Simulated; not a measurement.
# Ag3Bi3S6, PBE: a self-consistent calculation at fixed positions

Program: an electronic-structure code (development build), plane waves with its own PAW datasets. The cell is strained, with displaced atoms. It was generated, and needn't be a real material.

## Input

Lengths are in Å, energies in eV and positions fractional. Keys for the starting density, mixing and convergence are left out.

```yaml
crystal:
  lattice:
    - [2.059617, 3.389217, -0.028069]
    - [-2.114523, 3.420917, 0.001127]
    - [-0.136725, -0.072844, 19.720018]
  atoms:
    - { symbol: Ag, position: [0.027326, 0.932176, 0.009705] }
    - { symbol: Ag, position: [0.22483, 0.445443, 0.674709] }
    - { symbol: Ag, position: [0.740865, 0.558879, 0.311087] }
    - { symbol: Bi, position: [0.94926, 0.036145, 0.512519] }
    - { symbol: Bi, position: [0.350258, 0.219618, 0.184365] }
    - { symbol: Bi, position: [0.621424, 0.711053, 0.830647] }
    - { symbol: S, position: [0.001909, 0.072019, 0.249279] }
    - { symbol: S, position: [0.005092, 0.010255, 0.735085] }
    - { symbol: S, position: [0.268019, 0.421179, 0.903529] }
    - { symbol: S, position: [0.681061, 0.6021, 0.076195] }
    - { symbol: S, position: [0.303526, 0.312799, 0.399623] }
    - { symbol: S, position: [0.6511, 0.698637, 0.593165] }
kpoints:
  mp_grid: { grid: [5, 5, 1], shift: [0.5, 0.5, 0.0] }
magnetization:
  spin_polarized: false
scf:
  occupations: { method: fermi_dirac }
  lower_state_search: "off"
hamiltonian:
  pseudopotentials: { kind: paw }
  xc: pbe
basis:
  ecutwfc: 420
```

## Result

- Free energy: -65372.5500 eV per cell, -5447.7125 eV per atom (its zero depends on the PAW datasets)
- Energy extrapolated to zero smearing: -65372.5418 eV per cell
- Valence electrons: 138
- k-points at the start of the run: 13
- Spin: not polarised

Electrons near each atom are the smooth valence density's integral over a sphere (radii in Å: Ag 1.40, Bi 1.40, S 1.32). The spheres may overlap, only waves up to 11 Å⁻¹ are summed, and the values aren't ionic charges.

| Atom | Electrons |
|---|---|
| Ag 1 | 17.88 |
| Ag 2 | 18.07 |
| Ag 3 | 18.16 |
| Bi 4 | 12.56 |
| Bi 5 | 12.94 |
| Bi 6 | 12.65 |
| S 7 | 5.87 |
| S 8 | 5.33 |
| S 9 | 5.27 |
| S 10 | 5.15 |
| S 11 | 5.11 |
| S 12 | 5.25 |

Long-wave Fourier components of the smooth valence density, as the integral over the cell of the density times exp(-iG·r), in electrons:

| h k l | d, Å | Re | Im |
|---|---|---|---|
| 0 0 1 | 19.718 | 1.41 | -0.90 |
| 0 0 2 | 9.859 | -10.7 | -5.16 |
| 0 0 3 | 6.573 | 16.1 | 7.72 |
| 0 0 4 | 4.929 | 12.9 | -7.15 |
| 0 0 5 | 3.944 | -5.45 | -11.3 |
| 0 1 0 | 3.583 | -6.73 | 2.78 |
| 1 0 0 | 3.534 | 13.7 | -1.42 |
| 0 1 1 | 3.531 | 1.62 | 5.93 |
| 0 1 -1 | 3.521 | 20.7 | 12.2 |
| 1 0 -1 | 3.488 | -12.8 | -5.46 |
| 1 0 1 | 3.469 | 12.3 | -2.07 |
| 1 1 0 | 3.405 | -1.12 | -2.94 |
| 0 1 2 | 3.377 | 16.4 | 0.97 |
| 1 1 -1 | 3.359 | 19.3 | -1.58 |

This state isn't known to be the ground state.
